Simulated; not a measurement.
# MoCu2S4, a composed functional: a self-consistent calculation at fixed positions

Program: an electronic-structure code (development build), plane waves with its own PAW datasets. The cell is a known structure type with other elements put in, at an estimated volume. It was generated, and needn't be a real material.

## Input

Lengths are in Å, energies in eV and positions fractional. Keys for the starting density, mixing and convergence are left out.

```yaml
crystal:
  lattice:
    - [0.0, 5.373875, 0.0]
    - [5.373875, 0.0, 0.0]
    - [2.686937, 2.686937, -4.969246]
  atoms:
    - { symbol: Mo, position: [0.0, 0.0, 0.0] }
    - { symbol: Cu, position: [0.0, 0.5, 0.0] }
    - { symbol: Cu, position: [0.5, 0.0, 0.0] }
    - { symbol: S, position: [0.357, 0.357, 0.7622] }
    - { symbol: S, position: [0.643, 0.1192, 0.2378] }
    - { symbol: S, position: [0.8808, 0.8808, 0.7622] }
    - { symbol: S, position: [0.1192, 0.643, 0.2378] }
kpoints:
  mp_grid: { grid: [2, 2, 2], shift: [0, 0, 0] }
magnetization:
  spin_polarized: false
scf:
  occupations: { method: fermi_dirac, width: 0.0443 }
hamiltonian:
  pseudopotentials: { kind: paw }
  xc:
    exchange: pbe
    correlation: pbe
    exx: { coeff: 0.192, omega: 0.32 }
basis:
  ecutwfc: 420
```

## Result

The hybrid ran on the mesh above. Its free energy and density were then corrected to a 4×4×4 mesh, by adding the change that a PBE run showed between the two meshes.

- Free energy: -21818.8327 eV per cell, -3116.9761 eV per atom (its zero depends on the PAW datasets)
- Valence electrons: 76
- k-points at the start of the run: 4
- Spin: not polarised

Electrons near each atom are the smooth valence density's integral over a sphere (radii in Å: Mo 1.40, Cu 1.40, S 1.32). The spheres may overlap, only waves up to 11 Å⁻¹ are summed, and the values aren't ionic charges.

| Atom | Electrons |
|---|---|
| Mo 1 | 13.46 |
| Cu 2 | 19.12 |
| Cu 3 | 19.12 |
| S 4 | 5.59 |
| S 5 | 5.59 |
| S 6 | 5.59 |
| S 7 | 5.59 |

Long-wave Fourier components of the smooth valence density, as its integral over the cell times exp(-iG·r), in electrons:

| h k l | d, Å | Re | Im |
|---|---|---|---|
| 0 0 1 | 4.969 | 46.3 | 0.00 |
| 1 0 1 | 4.727 | 11.6 | 0.00 |
| 0 1 1 | 4.727 | 11.6 | 0.00 |
| 0 1 0 | 4.727 | 11.6 | 0.00 |
| 1 0 0 | 4.727 | 11.6 | 0.00 |
| 1 1 1 | 3.800 | -22.3 | 0.00 |
| 1 -1 0 | 3.800 | -22.3 | 0.00 |
| 1 1 0 | 3.018 | -21.5 | 10.5 |
| 1 1 2 | 3.018 | -21.5 | -10.5 |
| 1 -1 1 | 3.018 | -21.5 | 10.5 |
| 1 -1 -1 | 3.018 | -21.5 | -10.5 |
| 0 1 2 | 2.820 | 6.66 | 0.00 |
| 1 0 2 | 2.820 | 6.66 | 0.00 |
| 0 1 -1 | 2.820 | 6.66 | 0.00 |

This state isn't known to be the ground state.
